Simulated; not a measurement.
# GeSe4Cu2Ag, PBE: a self-consistent calculation at fixed positions

Program: an electronic-structure code (development build), plane waves with its own PAW datasets. The cell is a known structure type with other elements put in, then strained and with its atoms displaced. It was generated, and needn't be a real material.

## Input

Lengths are in Å, energies in eV and positions fractional. Keys for the starting density, mixing and convergence are left out.

```yaml
crystal:
  lattice:
    - [-0.000285, 5.764299, -4.0e-05]
    - [5.763085, -0.000285, -0.001594]
    - [2.882989, 2.882047, -5.726293]
  atoms:
    - { symbol: Ge, position: [0.496431, 0.492163, 0.016098] }
    - { symbol: Se, position: [0.628358, 0.644766, 0.262926] }
    - { symbol: Se, position: [0.364059, 0.87529, 0.738627] }
    - { symbol: Se, position: [0.104292, 0.096447, 0.280067] }
    - { symbol: Se, position: [0.864016, 0.37024, 0.748758] }
    - { symbol: Cu, position: [0.744311, 0.236441, 0.492427] }
    - { symbol: Cu, position: [0.271158, 0.758969, 0.497835] }
    - { symbol: Ag, position: [0.973172, 0.990466, 0.019629] }
kpoints:
  mp_grid: { grid: [4, 4, 3], shift: [0.0, 0.0, 0.0] }
magnetization:
  spin_polarized: false
scf:
  occupations: { method: tetrahedron }
  lower_state_search: "off"
hamiltonian:
  pseudopotentials: { kind: paw }
  xc: pbe
basis:
  ecutwfc: 420
```

## Result

- Free energy: -47013.1350 eV per cell, -5876.6419 eV per atom (its zero depends on the PAW datasets)
- Valence electrons: 135
- k-points at the start of the run: 26
- Spin: not polarised

Electrons near each atom are the smooth valence density's integral over a sphere (radii in Å: Ge 1.40, Se 1.40, Cu 1.40, Ag 1.40). The spheres may overlap, only waves up to 11 Å⁻¹ are summed, and the values aren't ionic charges.

| Atom | Electrons |
|---|---|
| Ge 1 | 12.66 |
| Se 2 | 15.19 |
| Se 3 | 15.04 |
| Se 4 | 15.05 |
| Se 5 | 14.98 |
| Cu 6 | 18.47 |
| Cu 7 | 18.63 |
| Ag 8 | 18.29 |

Long-wave Fourier components of the smooth valence density, as its integral over the cell times exp(-iG·r), in electrons:

| h k l | d, Å | Re | Im |
|---|---|---|---|
| 0 0 1 | 5.726 | -11.0 | -4.06 |
| 0 1 1 | 5.149 | 2.76 | -2.98 |
| 1 0 1 | 5.149 | 8.80 | 1.82 |
| 1 0 0 | 5.149 | 2.65 | 4.17 |
| 0 1 0 | 5.147 | 9.97 | 3.14 |
| 1 -1 0 | 4.076 | -6.59 | 2.67 |
| 1 1 1 | 4.075 | -5.89 | 5.82 |
| 1 -1 -1 | 3.321 | 49.3 | 46.9 |
| 1 1 2 | 3.321 | 53.8 | 44.5 |
| 1 -1 1 | 3.320 | 53.5 | -48.2 |
| 1 1 0 | 3.320 | 56.9 | -42.6 |
| 0 1 2 | 3.183 | 6.34 | -1.91 |
| 1 0 2 | 3.183 | -0.63 | 1.95 |
| 1 0 -1 | 3.183 | 2.96 | 4.58 |

This state isn't known to be the ground state.
